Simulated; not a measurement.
# Cs4Sn2P4, PBE: a self-consistent calculation at fixed positions

Program: an electronic-structure code (development build), plane waves with its own PAW datasets. The cell is a known structure type with other elements put in, then strained and with its atoms displaced. It was generated, and needn't be a real material.

## Input

Lengths are in Å, energies in eV and positions fractional. Keys for the starting density, mixing and convergence are left out.

```yaml
crystal:
  lattice:
    - [-0.009425, 0.015441, 6.754577]
    - [7.109211, -3.762725, 3.358768]
    - [7.164396, 3.849458, -3.378635]
  atoms:
    - { symbol: Cs, position: [0.333487, 0.023383, 0.675333] }
    - { symbol: Cs, position: [0.624918, 0.986826, 0.308761] }
    - { symbol: Cs, position: [0.157718, 0.682395, 0.011602] }
    - { symbol: Cs, position: [0.871057, 0.289638, 0.005989] }
    - { symbol: Sn, position: [0.231145, 0.51506, 0.491121] }
    - { symbol: Sn, position: [0.759635, 0.476316, 0.491852] }
    - { symbol: P, position: [0.320886, 0.755999, 0.425739] }
    - { symbol: P, position: [0.651308, 0.208784, 0.576377] }
    - { symbol: P, position: [0.103399, 0.430996, 0.749758] }
    - { symbol: P, position: [0.866833, 0.572486, 0.24078] }
kpoints:
  mp_grid: { grid: [4, 3, 3], shift: [0.5, 0.5, 0.0] }
magnetization:
  spin_polarized: false
scf:
  occupations: { method: fermi_dirac }
  lower_state_search: "off"
hamiltonian:
  pseudopotentials: { kind: paw }
  xc: pbe
basis:
  ecutwfc: 420
```

## Result

- Free energy: -37756.9450 eV per cell, -3775.6945 eV per atom (its zero depends on the PAW datasets)
- Energy extrapolated to zero smearing: -37756.9442 eV per cell
- Valence electrons: 84
- k-points at the start of the run: 18
- Spin: not polarised

Electrons near each atom are the smooth valence density's integral over a sphere (radii in Å: Cs 1.40, Sn 1.40, P 1.39). The spheres may overlap, only waves up to 11 Å⁻¹ are summed, and the values aren't ionic charges.

| Atom | Electrons |
|---|---|
| Cs 1 | 6.70 |
| Cs 2 | 6.70 |
| Cs 3 | 6.69 |
| Cs 4 | 6.69 |
| Sn 5 | 12.50 |
| Sn 6 | 12.40 |
| P 7 | 4.49 |
| P 8 | 4.35 |
| P 9 | 4.53 |
| P 10 | 4.58 |

Long-wave Fourier components of the smooth valence density, as its integral over the cell times exp(-iG·r), in electrons:

| h k l | d, Å | Re | Im |
|---|---|---|---|
| 0 1 1 | 7.136 | 22.2 | 2.12 |
| 0 0 1 | 6.761 | -23.6 | -2.27 |
| 0 1 0 | 6.693 | -21.5 | -1.29 |
| 1 0 -1 | 6.112 | 1.65 | -0.46 |
| 1 1 0 | 6.099 | -2.96 | -0.27 |
| 1 0 0 | 5.068 | 3.86 | -1.34 |
| 1 1 -1 | 5.045 | -0.04 | -0.39 |
| 1 1 1 | 4.144 | 5.77 | -0.41 |
| 1 0 -2 | 4.139 | 6.74 | -0.49 |
| 1 -1 -1 | 4.121 | -0.64 | 0.64 |
| 1 2 0 | 4.100 | -9.36 | 0.32 |
| 0 1 2 | 4.059 | -28.1 | -3.22 |
| 0 2 1 | 4.015 | -26.9 | -1.74 |
| 1 -1 -2 | 3.895 | -2.57 | 1.70 |

This state isn't known to be the ground state.
